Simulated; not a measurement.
# GeMgAu, PBEsol with spin-orbit coupling: a self-consistent calculation at fixed positions

Program: an electronic-structure code (development build), plane waves with its own PAW datasets. The cell is a known structure type with other elements put in, then strained and with its atoms displaced. It was generated, and needn't be a real material.

## Input

Lengths are in Å, energies in eV and positions fractional. Keys for the starting density, mixing and convergence are left out.

```yaml
crystal:
  lattice:
    - [0.024235, 2.959507, 2.987623]
    - [3.050055, -0.019584, 3.031442]
    - [2.976583, 2.929853, 0.053889]
  atoms:
    - { symbol: Ge, position: [0.998263, 0.107494, 0.9561] }
    - { symbol: Mg, position: [0.476951, 0.550303, 0.563573] }
    - { symbol: Au, position: [0.334894, 0.207205, 0.297511] }
kpoints:
  mp_grid: { grid: [5, 5, 5], shift: [0.0, 0.0, 0.0] }
magnetization:
  noncollinear: true
  spin_orbit: true
scf:
  occupations: { method: methfessel_paxton, width: 0.0207 }
hamiltonian:
  pseudopotentials: { kind: paw_fr }
  xc: pbesol
basis:
  ecutwfc: 420
```

## Result

- Free energy: -19209.3153 eV per cell, -6403.1051 eV per atom (its zero depends on the PAW datasets)
- Energy extrapolated to zero smearing: -19209.3153 eV per cell
- Valence electrons: 43
- k-points at the start of the run: 63
- Spin: spinor wavefunctions, with every site's spin moment under 0.01 μB

Electrons near each atom are the smooth valence density's integral over a sphere (radii in Å: Ge 1.40, Mg 1.40, Au 1.40). The spheres may overlap, only waves up to 11 Å⁻¹ are summed, and the values aren't ionic charges.

| Atom | Electrons |
|---|---|
| Ge 1 | 13.42 |
| Mg 2 | 9.44 |
| Au 3 | 18.36 |

Long-wave Fourier components of the smooth valence density, as its integral over the cell times exp(-iG·r), in electrons:

| h k l | d, Å | Re | Im |
|---|---|---|---|
| 0 1 0 | 3.492 | 4.52 | -16.8 |
| 1 1 1 | 3.462 | 10.3 | 11.2 |
| 1 0 0 | 3.425 | -3.70 | -12.2 |
| 0 0 1 | 3.380 | -0.75 | -6.56 |
| 0 1 1 | 3.000 | 2.56 | -8.09 |
| 1 1 0 | 2.981 | 3.33 | -4.10 |
| 1 0 1 | 2.954 | 8.26 | 9.44 |
| 1 2 1 | 2.150 | 15.0 | -13.6 |
| 1 -1 0 | 2.123 | 16.5 | 1.99 |
| 2 1 1 | 2.103 | 15.9 | -11.9 |
| 0 1 -1 | 2.095 | 16.5 | -1.63 |
| 1 1 2 | 2.087 | 15.6 | -11.4 |
| 1 0 -1 | 2.081 | 19.4 | -0.61 |
| 0 2 1 | 1.830 | -1.01 | 4.36 |

This state isn't known to be the ground state.
